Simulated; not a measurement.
# Cu2Ni4S8, PBE: a self-consistent calculation at fixed positions

Program: an electronic-structure code (development build), plane waves with its own PAW datasets. The cell is a known structure type with other elements put in, then strained and with its atoms displaced. It was generated, and needn't be a real material.

## Input

Lengths are in Å, energies in eV and positions fractional. Keys for the starting density, mixing and convergence are left out.

```yaml
crystal:
  lattice:
    - [-0.047067, 4.6756, 4.666324]
    - [4.681307, -0.012113, 4.63137]
    - [4.702912, 4.662251, -0.033718]
  atoms:
    - { symbol: Cu, position: [0.129623, 0.113033, 0.129513] }
    - { symbol: Cu, position: [0.881847, 0.86687, 0.872552] }
    - { symbol: Ni, position: [0.502729, 0.499115, 0.491033] }
    - { symbol: Ni, position: [0.989614, 0.499463, 0.509348] }
    - { symbol: Ni, position: [0.508752, 0.498362, 0.999116] }
    - { symbol: Ni, position: [0.512173, 0.992321, 0.496551] }
    - { symbol: S, position: [0.269629, 0.249266, 0.255186] }
    - { symbol: S, position: [0.275581, 0.739471, 0.741697] }
    - { symbol: S, position: [0.257857, 0.258764, 0.716971] }
    - { symbol: S, position: [0.740365, 0.273961, 0.737379] }
    - { symbol: S, position: [0.715238, 0.270942, 0.250263] }
    - { symbol: S, position: [0.747823, 0.73349, 0.73631] }
    - { symbol: S, position: [0.256842, 0.721037, 0.259146] }
    - { symbol: S, position: [0.741992, 0.744814, 0.27812] }
kpoints:
  mp_grid: { grid: [4, 4, 4], shift: [0.0, 0.0, 0.5] }
magnetization:
  spin_polarized: false
scf:
  occupations: { method: fermi_dirac }
  lower_state_search: "off"
hamiltonian:
  pseudopotentials: { kind: paw }
  xc: pbe
basis:
  ecutwfc: 420
```

## Result

- Free energy: -43829.6698 eV per cell, -3130.6907 eV per atom (its zero depends on the PAW datasets)
- Energy extrapolated to zero smearing: -43829.5337 eV per cell
- Valence electrons: 158
- k-points at the start of the run: 32
- Spin: not polarised

Electrons near each atom are the smooth valence density's integral over a sphere (radii in Å: Cu 1.40, Ni 1.38, S 1.32). The spheres may overlap, only waves up to 11 Å⁻¹ are summed, and the values aren't ionic charges.

| Atom | Electrons |
|---|---|
| Cu 1 | 19.15 |
| Cu 2 | 19.20 |
| Ni 3 | 18.25 |
| Ni 4 | 18.30 |
| Ni 5 | 18.31 |
| Ni 6 | 18.28 |
| S 7 | 5.46 |
| S 8 | 5.48 |
| S 9 | 5.46 |
| S 10 | 5.50 |
| S 11 | 5.56 |
| S 12 | 5.60 |
| S 13 | 5.55 |
| S 14 | 5.53 |

Long-wave Fourier components of the smooth valence density, as its integral over the cell times exp(-iG·r), in electrons:

| h k l | d, Å | Re | Im |
|---|---|---|---|
| 1 0 0 | 5.447 | -11.3 | 2.55 |
| 0 0 1 | 5.426 | -11.8 | -0.43 |
| 0 1 0 | 5.393 | -11.2 | 2.01 |
| 1 1 1 | 5.374 | 11.6 | -1.72 |
| 0 1 1 | 4.715 | -0.33 | -1.63 |
| 1 0 1 | 4.675 | -0.59 | 1.10 |
| 1 1 0 | 4.665 | 0.67 | -1.25 |
| 1 0 -1 | 3.341 | 30.6 | -4.69 |
| 1 -1 0 | 3.329 | 30.6 | -4.28 |
| 1 1 2 | 3.311 | -30.7 | 0.88 |
| 2 1 1 | 3.303 | -30.5 | 4.28 |
| 0 1 -1 | 3.302 | 30.4 | 1.77 |
| 1 2 1 | 3.292 | -30.4 | -0.13 |
| 1 -1 -1 | 2.854 | 45.5 | -1.98 |

This state isn't known to be the ground state.
